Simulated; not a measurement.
# In2Br6, PBE: a self-consistent calculation at fixed positions

Program: an electronic-structure code (development build), plane waves with its own PAW datasets. The cell is a known structure type with other elements put in, then strained and with its atoms displaced. It was generated, and needn't be a real material.

## Input

Lengths are in Å, energies in eV and positions fractional. Keys for the starting density, mixing and convergence are left out.

```yaml
crystal:
  lattice:
    - [3.357476, 5.877737, -0.058478]
    - [3.463499, -5.939067, 0.006392]
    - [2.282528, 0.014601, -6.389584]
  atoms:
    - { symbol: In, position: [0.145604, 0.824839, 0.506948] }
    - { symbol: In, position: [0.911092, 0.16597, 0.523134] }
    - { symbol: Br, position: [0.593593, 0.991072, 0.267869] }
    - { symbol: Br, position: [0.102107, 0.429375, 0.727843] }
    - { symbol: Br, position: [0.408779, 0.050624, 0.726753] }
    - { symbol: Br, position: [0.907311, 0.547815, 0.252715] }
    - { symbol: Br, position: [0.757526, 0.767087, 0.725404] }
    - { symbol: Br, position: [0.170545, 0.190745, 0.261313] }
kpoints:
  mp_grid: { grid: [3, 3, 3], shift: [0.5, 0.0, 0.0] }
magnetization:
  spin_polarized: false
scf:
  occupations: { method: fermi_dirac }
  lower_state_search: "off"
hamiltonian:
  pseudopotentials: { kind: paw }
  xc: pbe
basis:
  ecutwfc: 420
```

## Result

- Free energy: -27898.8799 eV per cell, -3487.3600 eV per atom (its zero depends on the PAW datasets)
- Energy extrapolated to zero smearing: -27898.8799 eV per cell
- Valence electrons: 68
- k-points at the start of the run: 14
- Spin: not polarised

Electrons near each atom are the smooth valence density's integral over a sphere (radii in Å: In 1.40, Br 1.40). The spheres may overlap, only waves up to 11 Å⁻¹ are summed, and the values aren't ionic charges.

| Atom | Electrons |
|---|---|
| In 1 | 11.38 |
| In 2 | 11.77 |
| Br 3 | 6.08 |
| Br 4 | 6.13 |
| Br 5 | 6.08 |
| Br 6 | 6.01 |
| Br 7 | 6.18 |
| Br 8 | 6.35 |

Long-wave Fourier components of the smooth valence density, as the integral over the cell of the density times exp(-iG·r), in electrons:

| h k l | d, Å | Re | Im |
|---|---|---|---|
| 0 0 1 | 6.372 | -25.7 | 1.77 |
| 1 -1 0 | 5.907 | -8.14 | 1.64 |
| 0 1 0 | 5.680 | 13.4 | -1.42 |
| 1 0 0 | 5.583 | 18.0 | -2.28 |
| 0 1 1 | 5.059 | -13.7 | -0.51 |
| 1 0 1 | 5.027 | -12.9 | 1.79 |
| 1 -1 1 | 4.356 | 2.55 | 0.19 |
| 1 -1 -1 | 4.308 | 6.35 | -2.57 |
| 0 1 -1 | 3.722 | -6.48 | -0.14 |
| 1 0 -1 | 3.680 | -13.5 | 2.83 |
| 1 -2 0 | 3.386 | -16.4 | 2.39 |
| 1 1 1 | 3.362 | -14.8 | 2.11 |
| 2 -1 0 | 3.324 | -8.80 | 5.89 |
| 1 -2 -1 | 3.229 | -1.96 | -1.31 |

This state isn't known to be the ground state.
